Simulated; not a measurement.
# Rb2PbCl6, r2SCAN: a self-consistent calculation at fixed positions

Program: an electronic-structure code (development build), plane waves with its own PAW datasets. The cell is a known structure type with other elements put in, at an estimated volume, with no exact symmetry. It was generated, and needn't be a real material.

## Input

Lengths are in Å, energies in eV and positions fractional. Keys for the starting density, mixing and convergence are left out.

```yaml
crystal:
  lattice:
    - [0.07160489, 5.11075777, 5.12735738]
    - [5.12824435, 0.10496966, 5.0939926]
    - [5.13612375, 5.08527239, 0.09709027]
  atoms:
    - { symbol: Rb, position: [0.251669, 0.244265, 0.256355] }
    - { symbol: Rb, position: [0.749872, 0.747969, 0.752501] }
    - { symbol: Pb, position: [0.003986, 0.011783, 0.99376] }
    - { symbol: Cl, position: [0.751942, 0.238285, 0.241067] }
    - { symbol: Cl, position: [0.244221, 0.75412, 0.246274] }
    - { symbol: Cl, position: [0.227995, 0.759465, 0.766538] }
    - { symbol: Cl, position: [0.754968, 0.237742, 0.770839] }
    - { symbol: Cl, position: [0.234789, 0.236238, 0.766459] }
    - { symbol: Cl, position: [0.757539, 0.76348, 0.234651] }
kpoints:
  mp_grid: { grid: [3, 3, 3], shift: [0.0, 0.5, 0.0] }
magnetization:
  spin_polarized: false
scf:
  occupations: { method: fermi_dirac }
  lower_state_search: "off"
hamiltonian:
  pseudopotentials: { kind: paw }
  xc: r2scan
basis:
  ecutwfc: 500
```

## Result

- Free energy: -24991.3839 eV per cell, -2776.8204 eV per atom (its zero depends on the PAW datasets)
- Energy extrapolated to zero smearing: -24991.3839 eV per cell
- Valence electrons: 74
- k-points at the start of the run: 14
- Spin: not polarised

Electrons near each atom are the smooth valence density's integral over a sphere (radii in Å: Rb 1.40, Pb 1.40, Cl 1.28). The spheres may overlap, only waves up to 11 Å⁻¹ are summed, and the values aren't ionic charges.

| Atom | Electrons |
|---|---|
| Rb 1 | 7.44 |
| Rb 2 | 7.44 |
| Pb 3 | 12.23 |
| Cl 4 | 6.26 |
| Cl 5 | 6.24 |
| Cl 6 | 6.25 |
| Cl 7 | 6.28 |
| Cl 8 | 6.31 |
| Cl 9 | 6.24 |

Long-wave Fourier components of the smooth valence density, as the integral over the cell of the density times exp(-iG·r), in electrons:

| h k l | d, Å | Re | Im |
|---|---|---|---|
| 1 1 1 | 5.957 | 13.7 | -0.57 |
| 1 0 0 | 5.847 | 13.4 | -0.15 |
| 0 0 1 | 5.807 | 14.2 | 0.30 |
| 0 1 0 | 5.795 | 13.8 | -0.71 |
| 0 1 1 | 5.096 | 8.88 | -0.49 |
| 1 1 0 | 5.061 | 8.83 | -0.50 |
| 1 0 1 | 5.044 | 8.80 | 1.81 |
| 2 1 1 | 3.619 | 10.1 | -0.13 |
| 1 2 1 | 3.613 | 10.1 | -1.67 |
| 1 1 2 | 3.613 | 10.2 | 0.10 |
| 1 0 -1 | 3.569 | 10.2 | -0.83 |
| 1 -1 0 | 3.557 | 10.0 | 0.04 |
| 0 1 -1 | 3.527 | 10.0 | -0.90 |
| 1 2 2 | 3.099 | 6.89 | -0.81 |

This state isn't known to be the ground state.
